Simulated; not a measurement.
# Eu2C4Sb2YbMg2, a composed functional: a self-consistent calculation at fixed positions

Program: an electronic-structure code (development build), plane waves with its own PAW datasets. The cell is a stack of two films. It was generated, and needn't be a real material.

## Input

Lengths are in Å, energies in eV and positions fractional. Keys for the starting density, mixing and convergence are left out.

```yaml
crystal:
  lattice:
    - [7.48446, -0.011062, 0.103783]
    - [0.498012, 4.304136, -0.049766]
    - [0.121319, -0.115899, 8.620973]
  atoms:
    - { symbol: Eu, position: [0.40856, 0.066521, 0.029371] }
    - { symbol: Eu, position: [0.946044, 0.875504, 0.19331] }
    - { symbol: C, position: [0.62841, 0.471078, 0.184813] }
    - { symbol: C, position: [0.275294, 0.054257, 0.342464] }
    - { symbol: C, position: [0.694973, 0.475633, 0.063963] }
    - { symbol: C, position: [0.151822, 0.282082, 0.290474] }
    - { symbol: Sb, position: [0.622894, 0.667736, 0.855058] }
    - { symbol: Sb, position: [0.146897, 0.664536, 0.53194] }
    - { symbol: Yb, position: [0.399796, 0.156309, 0.689264] }
    - { symbol: Mg, position: [0.014042, 0.66925, 0.851224] }
    - { symbol: Mg, position: [0.7767, 0.631679, 0.525723] }
kpoints:
  mp_grid: { grid: [3, 4, 2], shift: [0.0, 0.5, 0.5] }
magnetization:
  spin_polarized: false
scf:
  occupations: { method: cold, width: 0.0425 }
hamiltonian:
  pseudopotentials: { kind: paw }
  xc: { exchange: r2scan, correlation: pbesol }
total_charge: 1
basis:
  ecutwfc: 500
```

## Result

- Free energy: -49269.6332 eV per cell, -4479.0576 eV per atom (its zero depends on the PAW datasets)
- Energy extrapolated to zero smearing: -49269.6300 eV per cell
- Valence electrons: 123
- k-points at the start of the run: 12
- Spin: not polarised

Electrons near each atom are the smooth valence density's integral over a sphere (radii in Å: Eu 1.40, C 1.06, Sb 1.40, Yb 1.40, Mg 1.40). The spheres may overlap, only waves up to 11 Å⁻¹ are summed, and the values aren't ionic charges.

| Atom | Electrons |
|---|---|
| Eu 1 | 14.75 |
| Eu 2 | 14.58 |
| C 3 | 4.41 |
| C 4 | 3.86 |
| C 5 | 4.65 |
| C 6 | 3.94 |
| Sb 7 | 13.47 |
| Sb 8 | 13.04 |
| Yb 9 | 22.00 |
| Mg 10 | 8.78 |
| Mg 11 | 8.69 |

Long-wave Fourier components of the smooth valence density, as its integral over the cell times exp(-iG·r), in electrons:

| h k l | d, Å | Re | Im |
|---|---|---|---|
| 0 0 1 | 8.616 | 5.37 | 14.7 |
| 1 0 0 | 7.434 | -9.46 | -9.96 |
| 1 0 1 | 5.716 | -5.48 | -11.4 |
| 1 0 -1 | 5.545 | -18.6 | 34.5 |
| 0 0 2 | 4.308 | -3.23 | -14.1 |
| 0 1 0 | 4.304 | 6.12 | 15.1 |
| 1 1 0 | 3.924 | -32.7 | 9.52 |
| 0 1 -1 | 3.892 | 8.05 | 6.66 |
| 0 1 1 | 3.810 | 10.5 | -7.23 |
| 1 0 2 | 3.778 | -7.44 | 6.77 |
| 2 0 0 | 3.717 | 11.2 | 8.99 |
| 1 0 -2 | 3.679 | 7.35 | -5.34 |
| 1 1 -1 | 3.582 | 1.22 | 13.2 |
| 1 1 1 | 3.560 | -1.53 | -30.8 |

This state isn't known to be the ground state.
